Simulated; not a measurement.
# Bi2IO4Lu, PBE: a self-consistent calculation at fixed positions

Program: an electronic-structure code (development build), plane waves with its own PAW datasets. The cell is strained, with displaced atoms. It was generated, and needn't be a real material.

## Input

Lengths are in Å, energies in eV and positions fractional. Keys for the starting density, mixing and convergence are left out.

```yaml
crystal:
  lattice:
    - [3.818156, 0.008478, 0.003303]
    - [0.008478, 3.860286, 0.001703]
    - [0.008144, 0.004198, 9.662781]
  atoms:
    - { symbol: Bi, position: [0.49232, 0.489, 0.723822] }
    - { symbol: Bi, position: [0.462621, 0.493502, 0.268279] }
    - { symbol: I, position: [0.003831, 0.051912, 0.498364] }
    - { symbol: O, position: [0.480086, 0.953214, 0.851364] }
    - { symbol: O, position: [0.982378, 0.512575, 0.882981] }
    - { symbol: O, position: [0.509146, 0.936684, 0.11534] }
    - { symbol: O, position: [0.995583, 0.535079, 0.151341] }
    - { symbol: Lu, position: [0.976297, 0.041306, 0.977169] }
kpoints:
  mp_grid: { grid: [5, 5, 2], shift: [0.0, 0.5, 0.0] }
magnetization:
  spin_polarized: false
scf:
  occupations: { method: fermi_dirac }
  lower_state_search: "off"
hamiltonian:
  pseudopotentials: { kind: paw }
  xc: pbe
basis:
  ecutwfc: 420
```

## Result

- Free energy: -49311.1107 eV per cell, -6163.8888 eV per atom (its zero depends on the PAW datasets)
- Energy extrapolated to zero smearing: -49311.1098 eV per cell
- Valence electrons: 96
- k-points at the start of the run: 26
- Spin: not polarised

Electrons near each atom are the smooth valence density's integral over a sphere (radii in Å: Bi 1.40, I 1.40, O 0.95, Lu 1.40). The spheres may overlap, only waves up to 11 Å⁻¹ are summed, and the values aren't ionic charges.

| Atom | Electrons |
|---|---|
| Bi 1 | 12.64 |
| Bi 2 | 12.73 |
| I 3 | 15.14 |
| O 4 | 5.68 |
| O 5 | 5.70 |
| O 6 | 5.61 |
| O 7 | 5.64 |
| Lu 8 | 23.14 |

Long-wave Fourier components of the smooth valence density, as its integral over the cell times exp(-iG·r), in electrons:

| h k l | d, Å | Re | Im |
|---|---|---|---|
| 0 0 1 | 9.663 | 19.4 | 3.06 |
| 0 0 2 | 4.831 | 10.2 | 5.18 |
| 0 1 0 | 3.860 | 10.4 | -4.99 |
| 1 0 0 | 3.818 | 12.2 | 0.24 |
| 0 1 1 | 3.586 | 11.1 | 6.36 |
| 0 1 -1 | 3.584 | 7.83 | -1.68 |
| 1 0 1 | 3.553 | 7.76 | 4.66 |
| 1 0 -1 | 3.549 | 11.0 | 2.71 |
| 0 0 3 | 3.221 | -2.08 | 7.83 |
| 0 1 2 | 3.017 | 43.3 | -1.84 |
| 0 1 -2 | 3.015 | 38.7 | -12.4 |
| 1 0 2 | 2.998 | 41.0 | 10.7 |
| 1 0 -2 | 2.993 | 41.0 | -1.68 |
| 1 1 0 | 2.721 | 22.4 | -4.67 |

This state isn't known to be the ground state.
